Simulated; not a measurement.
# H8Cl2N4Zn, a composed functional: a self-consistent calculation at fixed positions

Program: an electronic-structure code (development build), plane waves with its own PAW datasets. The cell is strained, with displaced atoms. It was generated, and needn't be a real material.

## Input

Lengths are in Å, energies in eV and positions fractional. Keys for the starting density, mixing and convergence are left out.

```yaml
crystal:
  lattice:
    - [4.359352, 3.93414, 0.092005]
    - [4.391016, -3.970082, -0.18558]
    - [1.117724, -0.143887, -3.932252]
  atoms:
    - { symbol: H, position: [0.334476, 0.996159, 0.448481] }
    - { symbol: H, position: [0.017657, 0.657797, 0.518367] }
    - { symbol: H, position: [0.67438, 0.001578, 0.547021] }
    - { symbol: H, position: [0.006129, 0.322947, 0.459115] }
    - { symbol: Cl, position: [0.284084, 0.300308, 0.994443] }
    - { symbol: Cl, position: [0.72316, 0.710408, 0.010017] }
    - { symbol: "N", position: [0.265625, 0.85188, 0.585981] }
    - { symbol: "N", position: [0.163063, 0.758092, 0.391328] }
    - { symbol: "N", position: [0.759695, 0.151006, 0.367388] }
    - { symbol: "N", position: [0.860136, 0.231787, 0.648292] }
    - { symbol: H, position: [0.377098, 0.749655, 0.669431] }
    - { symbol: H, position: [0.273755, 0.60319, 0.320264] }
    - { symbol: H, position: [0.619029, 0.263579, 0.350984] }
    - { symbol: H, position: [0.733811, 0.389375, 0.661668] }
    - { symbol: Zn, position: [0.011474, 0.997959, 0.002322] }
kpoints:
  mp_grid: { grid: [3, 3, 5], shift: [0.0, 0.0, 0.5] }
magnetization:
  spin_polarized: false
scf:
  occupations: { method: fermi_dirac, width: 0.0207 }
  lower_state_search: "off"
hamiltonian:
  pseudopotentials: { kind: paw }
  xc: { exchange: r2scan, correlation: pbe }
basis:
  ecutwfc: 500
```

## Result

- Free energy: -7164.3486 eV per cell, -477.6232 eV per atom (its zero depends on the PAW datasets)
- Energy extrapolated to zero smearing: -7164.3486 eV per cell
- Valence electrons: 54
- k-points at the start of the run: 23
- Spin: not polarised

Electrons near each atom are the smooth valence density's integral over a sphere (radii in Å: H 0.66, Cl 1.28, N 1.02, Zn 1.40). The spheres may overlap, only waves up to 11 Å⁻¹ are summed, and the values aren't ionic charges.

| Atom | Electrons |
|---|---|
| H 1 | 1.05 |
| H 2 | 0.88 |
| H 3 | 0.84 |
| H 4 | 0.79 |
| Cl 5 | 6.28 |
| Cl 6 | 6.27 |
| N 7 | 5.93 |
| N 8 | 5.62 |
| N 9 | 5.31 |
| N 10 | 5.19 |
| H 11 | 1.25 |
| H 12 | 0.77 |
| H 13 | 0.99 |
| H 14 | 0.77 |
| Zn 15 | 11.42 |

Long-wave Fourier components of the smooth valence density, as its integral over the cell times exp(-iG·r), in electrons:

| h k l | d, Å | Re | Im |
|---|---|---|---|
| 1 0 0 | 5.782 | 12.9 | -1.18 |
| 0 1 0 | 5.714 | 12.9 | 0.19 |
| 1 1 0 | 4.196 | 15.0 | -0.96 |
| 1 -1 0 | 3.945 | 3.41 | 0.50 |
| 0 0 1 | 3.913 | 3.74 | -0.59 |
| 0 1 1 | 3.674 | 4.18 | -1.19 |
| 1 0 1 | 3.481 | 4.77 | 0.98 |
| 1 1 1 | 3.380 | -0.55 | 0.05 |
| 1 0 -1 | 3.044 | 4.38 | 0.61 |
| 0 1 -1 | 2.914 | 1.81 | -0.63 |
| 2 0 0 | 2.891 | -7.22 | 0.37 |
| 1 -1 -1 | 2.881 | 24.7 | -0.59 |
| 0 2 0 | 2.857 | -6.07 | 0.32 |
| 1 -1 1 | 2.685 | 21.8 | -0.46 |

This state isn't known to be the ground state.
